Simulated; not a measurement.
# La2Co2AlC, PBE: a self-consistent calculation at fixed positions

Program: an electronic-structure code (development build), plane waves with its own PAW datasets. The cell is a slab in vacuum. It was generated, and needn't be a real material.

## Input

Lengths are in Å, energies in eV and positions fractional. Keys for the starting density, mixing and convergence are left out.

```yaml
crystal:
  lattice:
    - [5.86236, 0.0, 0.0]
    - [1.410443, -3.90702, 0.0]
    - [0.0, 0.0, 14.553637]
  atoms:
    - { symbol: La, position: [0.773921, 0.657979, 0.032253] }
    - { symbol: La, position: [0.915021, 0.089439, 0.246156] }
    - { symbol: Co, position: [0.21452, 0.945323, 0.06892] }
    - { symbol: Co, position: [0.474338, 0.81064, 0.211581] }
    - { symbol: Al, position: [0.343633, 0.378198, 0.140616] }
    - { symbol: C, position: [0.652544, 0.717259, 0.311417] }
kpoints:
  mp_grid: { grid: [3, 5, 1], shift: [0.5, 0.0, 0.0] }
magnetization:
  spin_polarized: false
scf:
  occupations: { method: fermi_dirac, width: 0.0387 }
  lower_state_search: "off"
hamiltonian:
  pseudopotentials: { kind: paw }
  xc: pbe
basis:
  ecutwfc: 420
```

## Result

- Free energy: -23537.8489 eV per cell, -3922.9748 eV per atom (its zero depends on the PAW datasets)
- Energy extrapolated to zero smearing: -23537.8343 eV per cell
- Valence electrons: 63
- k-points at the start of the run: 8
- Spin: not polarised

Electrons near each atom are the smooth valence density's integral over a sphere (radii in Å: La 1.40, Co 1.39, Al 1.40, C 1.06). The spheres may overlap, only waves up to 11 Å⁻¹ are summed, and the values aren't ionic charges.

| Atom | Electrons |
|---|---|
| La 1 | 8.17 |
| La 2 | 8.18 |
| Co 3 | 16.53 |
| Co 4 | 17.14 |
| Al 5 | 2.23 |
| C 6 | 3.55 |

Long-wave Fourier components of the smooth valence density, as its integral over the cell times exp(-iG·r), in electrons:

| h k l | d, Å | Re | Im |
|---|---|---|---|
| 0 0 1 | 14.554 | 29.9 | -41.7 |
| 0 0 2 | 7.277 | -7.58 | -23.6 |
| 1 0 0 | 5.514 | -7.17 | -4.76 |
| 1 0 1 | 5.156 | -0.84 | 0.27 |
| 1 0 -1 | 5.156 | 2.71 | -18.2 |
| 0 0 3 | 4.851 | 0.87 | 0.10 |
| 1 0 2 | 4.395 | -0.45 | -3.39 |
| 1 0 -2 | 4.395 | 23.8 | -9.21 |
| 0 1 0 | 3.907 | 18.8 | 21.7 |
| 1 1 0 | 3.867 | 2.78 | -29.1 |
| 0 1 1 | 3.773 | 24.8 | -3.23 |
| 0 1 -1 | 3.773 | -4.48 | 23.6 |
| 1 1 1 | 3.737 | -17.8 | -17.2 |
| 1 1 -1 | 3.737 | 22.0 | -12.0 |

This state isn't known to be the ground state.
